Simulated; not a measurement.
# Mo6S8Sn, r2SCAN: a self-consistent calculation at fixed positions

Program: an electronic-structure code (development build), plane waves with its own PAW datasets. The cell is a crystal's, with a point defect. It was generated, and needn't be a real material.

## Input

Lengths are in Å, energies in eV and positions fractional. Keys for the starting density, mixing and convergence are left out.

```yaml
crystal:
  lattice:
    - [6.492056, -0.018727, 0.007341]
    - [0.026593, 6.50931, -0.064825]
    - [0.052531, -0.019873, 6.434275]
  atoms:
    - { symbol: Mo, position: [0.200452, 0.580622, 0.404969] }
    - { symbol: Mo, position: [0.408625, 0.208414, 0.566459] }
    - { symbol: Mo, position: [0.557127, 0.41903, 0.212411] }
    - { symbol: Mo, position: [0.753748, 0.432138, 0.576637] }
    - { symbol: Mo, position: [0.586401, 0.770516, 0.440011] }
    - { symbol: S, position: [0.424864, 0.529468, 0.755094] }
    - { symbol: S, position: [0.759081, 0.154102, 0.397033] }
    - { symbol: S, position: [0.404071, 0.742462, 0.103696] }
    - { symbol: S, position: [0.141699, 0.371496, 0.73962] }
    - { symbol: S, position: [0.241747, 0.874106, 0.625456] }
    - { symbol: Mo, position: [0.625045, 0.251837, 0.868933] }
    - { symbol: S, position: [0.859973, 0.613732, 0.265462] }
    - { symbol: Sn, position: [0.978577, 0.001538, 0.010762] }
    - { symbol: S, position: [0.219461, 0.257442, 0.271528] }
    - { symbol: S, position: [0.753552, 0.765037, 0.751954] }
kpoints:
  mp_grid: { grid: [3, 3, 3], shift: [0.5, 0.5, 0.5] }
magnetization:
  spin_polarized: false
scf:
  occupations: { method: fermi_dirac }
  lower_state_search: "off"
hamiltonian:
  pseudopotentials: { kind: paw }
  xc: r2scan
basis:
  ecutwfc: 500
```

## Result

- Free energy: -43090.1888 eV per cell, -2872.6793 eV per atom (its zero depends on the PAW datasets)
- Energy extrapolated to zero smearing: -43090.0502 eV per cell
- Valence electrons: 146
- k-points at the start of the run: 14
- Spin: not polarised

Electrons near each atom are the smooth valence density's integral over a sphere (radii in Å: Mo 1.40, S 1.32, Sn 1.40). The spheres may overlap, only waves up to 11 Å⁻¹ are summed, and the values aren't ionic charges.

| Atom | Electrons |
|---|---|
| Mo 1 | 12.90 |
| Mo 2 | 13.24 |
| Mo 3 | 13.08 |
| Mo 4 | 13.44 |
| Mo 5 | 12.95 |
| S 6 | 5.81 |
| S 7 | 5.72 |
| S 8 | 5.42 |
| S 9 | 5.63 |
| S 10 | 5.46 |
| Mo 11 | 13.08 |
| S 12 | 5.74 |
| Sn 13 | 12.03 |
| S 14 | 5.68 |
| S 15 | 5.55 |

Long-wave Fourier components of the smooth valence density, as the integral over the cell of the density times exp(-iG·r), in electrons:

| h k l | d, Å | Re | Im |
|---|---|---|---|
| 0 1 0 | 6.509 | -21.4 | -11.9 |
| 1 0 0 | 6.492 | -25.1 | 9.68 |
| 0 0 1 | 6.434 | -24.7 | -1.92 |
| 0 1 -1 | 4.606 | 6.36 | -11.9 |
| 1 1 0 | 4.599 | 17.2 | 6.43 |
| 1 -1 0 | 4.593 | 9.13 | -10.2 |
| 1 0 1 | 4.591 | 9.04 | 3.82 |
| 1 0 -1 | 4.549 | 17.0 | 5.41 |
| 0 1 1 | 4.546 | 27.6 | 2.49 |
| 1 -1 1 | 3.767 | 20.3 | -5.15 |
| 1 1 -1 | 3.746 | 22.7 | 7.90 |
| 1 1 1 | 3.737 | 20.2 | 2.41 |
| 1 -1 -1 | 3.711 | 2.38 | 5.46 |
| 0 2 0 | 3.255 | -7.79 | 4.28 |

This state isn't known to be the ground state.
